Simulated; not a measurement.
# Nb4Cr4N4, r2SCAN: a self-consistent calculation at fixed positions

Program: an electronic-structure code (development build), plane waves with its own PAW datasets. The cell is disordered. It was generated, and needn't be a real material.

## Input

Lengths are in Å, energies in eV and positions fractional. Keys for the starting density, mixing and convergence are left out.

```yaml
crystal:
  lattice:
    - [6.584825, 0.214692, -0.475923]
    - [0.197739, 4.522623, -0.196999]
    - [-1.23536, 0.311865, 4.999875]
  atoms:
    - { symbol: Nb, position: [0.86156, 0.950976, 0.439285] }
    - { symbol: Nb, position: [0.981108, 0.938007, 0.985977] }
    - { symbol: Nb, position: [0.506405, 0.706152, 0.456827] }
    - { symbol: Nb, position: [0.744171, 0.45461, 0.987456] }
    - { symbol: Cr, position: [0.374065, 0.737315, 0.875424] }
    - { symbol: Cr, position: [0.050026, 0.424275, 0.437806] }
    - { symbol: Cr, position: [0.280895, 0.311873, 0.161919] }
    - { symbol: Cr, position: [0.433369, 0.217103, 0.649842] }
    - { symbol: "N", position: [0.099594, 0.545138, 0.82537] }
    - { symbol: "N", position: [0.602368, 0.291018, 0.283061] }
    - { symbol: "N", position: [0.177361, 0.854443, 0.403684] }
    - { symbol: "N", position: [0.587227, 0.016661, 0.078027] }
kpoints:
  mp_grid: { grid: [3, 4, 4], shift: [0.0, 0.0, 0.5] }
magnetization:
  spin_polarized: false
scf:
  occupations: { method: fermi_dirac }
  lower_state_search: "off"
hamiltonian:
  pseudopotentials: { kind: paw }
  xc: r2scan
basis:
  ecutwfc: 500
```

## Result

- Free energy: -33317.4808 eV per cell, -2776.4567 eV per atom (its zero depends on the PAW datasets)
- Energy extrapolated to zero smearing: -33317.3077 eV per cell
- Valence electrons: 128
- k-points at the start of the run: 24
- Spin: not polarised

Electrons near each atom are the smooth valence density's integral over a sphere (radii in Å: Nb 1.40, Cr 1.40, N 1.02). The spheres may overlap, only waves up to 11 Å⁻¹ are summed, and the values aren't ionic charges.

| Atom | Electrons |
|---|---|
| Nb 1 | 11.86 |
| Nb 2 | 11.68 |
| Nb 3 | 11.72 |
| Nb 4 | 11.65 |
| Cr 5 | 13.95 |
| Cr 6 | 13.86 |
| Cr 7 | 13.93 |
| Cr 8 | 13.73 |
| N 9 | 4.91 |
| N 10 | 5.03 |
| N 11 | 4.88 |
| N 12 | 4.92 |

Long-wave Fourier components of the smooth valence density, as the integral over the cell of the density times exp(-iG·r), in electrons:

| h k l | d, Å | Re | Im |
|---|---|---|---|
| 1 0 0 | 6.264 | -5.98 | -10.9 |
| 0 0 1 | 4.909 | -1.02 | -6.14 |
| 1 0 -1 | 4.615 | -4.69 | 9.98 |
| 0 1 0 | 4.514 | -5.56 | -2.72 |
| 1 1 0 | 3.821 | -0.81 | 8.66 |
| 1 -1 0 | 3.522 | 3.49 | 5.29 |
| 1 0 1 | 3.390 | 1.91 | -7.20 |
| 0 1 1 | 3.380 | -9.57 | 2.88 |
| 1 1 -1 | 3.279 | 8.00 | -9.91 |
| 0 1 -1 | 3.268 | 8.28 | 1.89 |
| 1 -1 -1 | 3.178 | -5.20 | 1.55 |
| 2 0 0 | 3.132 | 12.5 | 10.2 |
| 2 0 -1 | 3.111 | -5.81 | -5.31 |
| 1 1 1 | 2.806 | 12.7 | 0.89 |

This state isn't known to be the ground state. Spin polarisation was switched off, and a magnetic state may lie much lower.
